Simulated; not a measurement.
# Ca4O8H4, r2SCAN: a self-consistent calculation at fixed positions

Program: an electronic-structure code (development build), plane waves with its own PAW datasets. The cell is a known structure type with other elements put in, at an estimated volume. It was generated, and needn't be a real material.

## Input

Lengths are in Å, energies in eV and positions fractional. Keys for the starting density, mixing and convergence are left out.

```yaml
crystal:
  lattice:
    - [4.893442, 0.0, 0.0]
    - [0.0, 10.480641, 0.0]
    - [0.0, 0.0, 3.163774]
  atoms:
    - { symbol: Ca, position: [0.04476, 0.85544, 0.75] }
    - { symbol: Ca, position: [0.95524, 0.14456, 0.25] }
    - { symbol: Ca, position: [0.54476, 0.64456, 0.25] }
    - { symbol: Ca, position: [0.45524, 0.35544, 0.75] }
    - { symbol: O, position: [0.71228, 0.19882, 0.75] }
    - { symbol: O, position: [0.28772, 0.80118, 0.25] }
    - { symbol: O, position: [0.21228, 0.30118, 0.25] }
    - { symbol: O, position: [0.78772, 0.69882, 0.75] }
    - { symbol: O, position: [0.19698, 0.0535, 0.75] }
    - { symbol: O, position: [0.80302, 0.9465, 0.25] }
    - { symbol: O, position: [0.69698, 0.4465, 0.25] }
    - { symbol: O, position: [0.30302, 0.5535, 0.75] }
    - { symbol: H, position: [0.4095, 0.0876, 0.75] }
    - { symbol: H, position: [0.5905, 0.9124, 0.25] }
    - { symbol: H, position: [0.9095, 0.4124, 0.25] }
    - { symbol: H, position: [0.0905, 0.5876, 0.75] }
kpoints:
  mp_grid: { grid: [4, 2, 6], shift: [0.0, 0.0, 0.5] }
magnetization:
  spin_polarized: false
scf:
  occupations: { method: fermi_dirac, width: 0.031 }
  lower_state_search: "off"
hamiltonian:
  pseudopotentials: { kind: paw }
  xc: r2scan
basis:
  ecutwfc: 500
```

## Result

- Free energy: -11899.3625 eV per cell, -743.7102 eV per atom (its zero depends on the PAW datasets)
- Energy extrapolated to zero smearing: -11899.3153 eV per cell
- Valence electrons: 92
- k-points at the start of the run: 18
- Spin: not polarised

Electrons near each atom are the smooth valence density's integral over a sphere (radii in Å: Ca 1.40, O 0.95, H 0.66). The spheres may overlap, only waves up to 11 Å⁻¹ are summed, and the values aren't ionic charges.

| Atom | Electrons |
|---|---|
| Ca 1 | 9.28 |
| Ca 2 | 9.28 |
| Ca 3 | 9.28 |
| Ca 4 | 9.28 |
| O 5 | 5.64 |
| O 6 | 5.64 |
| O 7 | 5.64 |
| O 8 | 5.64 |
| O 9 | 5.74 |
| O 10 | 5.74 |
| O 11 | 5.74 |
| O 12 | 5.74 |
| H 13 | 0.77 |
| H 14 | 0.77 |
| H 15 | 0.77 |
| H 16 | 0.77 |

Long-wave Fourier components of the smooth valence density, as its integral over the cell times exp(-iG·r), in electrons:

| h k l | d, Å | Re | Im |
|---|---|---|---|
| 0 2 0 | 5.240 | -6.81 | 0.00 |
| 1 1 0 | 4.434 | 20.5 | 0.00 |
| 1 -1 0 | 4.434 | 20.5 | 0.00 |
| 1 2 0 | 3.576 | 5.79 | 0.00 |
| 1 -2 0 | 3.576 | -5.79 | 0.00 |
| 1 3 0 | 2.843 | -12.7 | 0.00 |
| 1 -3 0 | 2.843 | -12.7 | 0.00 |
| 0 2 1 | 2.708 | 1.83 | 0.00 |
| 0 2 -1 | 2.708 | -1.83 | 0.00 |
| 1 0 1 | 2.657 | 6.11 | 0.00 |
| 1 0 -1 | 2.657 | -6.11 | 0.00 |
| 0 4 0 | 2.620 | -10.6 | 0.00 |
| 1 1 1 | 2.575 | -17.6 | 0.00 |
| 1 1 -1 | 2.575 | 17.6 | 0.00 |

This state isn't known to be the ground state.
